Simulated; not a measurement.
# F3KMnSn2V2Fe4, r2SCAN: a self-consistent calculation at fixed positions

Program: an electronic-structure code (development build), plane waves with its own PAW datasets. The cell is a stack of two films. It was generated, and needn't be a real material.

## Input

Lengths are in Å, energies in eV and positions fractional. Keys for the starting density, mixing and convergence are left out.

```yaml
crystal:
  lattice:
    - [4.277333, 0.000735, -0.0127]
    - [-0.000735, -4.243266, 0.011995]
    - [-0.033278, -0.03143, 11.199927]
  atoms:
    - { symbol: F, position: [0.710192, 0.807909, 0.290272] }
    - { symbol: F, position: [0.190788, 0.251376, 0.282891] }
    - { symbol: F, position: [0.693876, 0.28672, 0.103639] }
    - { symbol: K, position: [0.17738, 0.760669, 0.094444] }
    - { symbol: Mn, position: [0.691528, 0.263512, 0.281343] }
    - { symbol: Sn, position: [0.605429, 0.279826, 0.478648] }
    - { symbol: Sn, position: [0.123488, 0.764566, 0.757964] }
    - { symbol: V, position: [0.168054, 0.774273, 0.49328] }
    - { symbol: V, position: [0.640456, 0.267911, 0.760963] }
    - { symbol: Fe, position: [0.64755, 0.793814, 0.620397] }
    - { symbol: Fe, position: [0.142189, 0.244946, 0.901316] }
    - { symbol: Fe, position: [0.154165, 0.283474, 0.6199] }
    - { symbol: Fe, position: [0.689809, 0.789673, 0.899402] }
kpoints:
  mp_grid: { grid: [4, 4, 2], shift: [0.5, 0.5, 0.0] }
magnetization:
  spin_polarized: false
scf:
  occupations: { method: gaussian, width: 0.1847 }
  lower_state_search: "off"
hamiltonian:
  pseudopotentials: { kind: paw }
  xc: r2scan
basis:
  ecutwfc: 500
```

## Result

- Free energy: -43722.1225 eV per cell, -3363.2402 eV per atom (its zero depends on the PAW datasets)
- Energy extrapolated to zero smearing: -43721.9695 eV per cell
- Valence electrons: 163
- k-points at the start of the run: 16
- Spin: not polarised

Electrons near each atom are the smooth valence density's integral over a sphere (radii in Å: F 0.96, K 1.40, Mn 1.40, Sn 1.40, V 1.40, Fe 1.40). The spheres may overlap, only waves up to 11 Å⁻¹ are summed, and the values aren't ionic charges.

| Atom | Electrons |
|---|---|
| F 1 | 6.72 |
| F 2 | 6.71 |
| F 3 | 6.69 |
| K 4 | 7.87 |
| Mn 5 | 14.75 |
| Sn 6 | 12.68 |
| Sn 7 | 12.61 |
| V 8 | 11.98 |
| V 9 | 12.14 |
| Fe 10 | 15.92 |
| Fe 11 | 15.45 |
| Fe 12 | 15.94 |
| Fe 13 | 15.51 |

Long-wave Fourier components of the smooth valence density, as its integral over the cell times exp(-iG·r), in electrons:

| h k l | d, Å | Re | Im |
|---|---|---|---|
| 0 0 1 | 11.200 | -15.1 | 26.5 |
| 0 0 2 | 5.600 | -9.08 | 3.15 |
| 1 0 0 | 4.277 | -2.32 | 11.7 |
| 0 1 0 | 4.243 | 4.12 | -13.0 |
| 1 0 -1 | 4.004 | -2.91 | -4.86 |
| 1 0 1 | 3.988 | 17.7 | 8.43 |
| 0 1 1 | 3.975 | -11.6 | 4.54 |
| 0 1 -1 | 3.961 | 14.8 | -0.08 |
| 0 0 3 | 3.733 | -2.89 | 27.9 |
| 1 0 -2 | 3.409 | 8.71 | -12.7 |
| 0 1 2 | 3.391 | 5.71 | 14.7 |
| 1 0 2 | 3.389 | -6.11 | -12.8 |
| 0 1 -2 | 3.373 | -6.04 | 7.44 |
| 1 -1 0 | 3.013 | 3.31 | 1.48 |

This state isn't known to be the ground state.
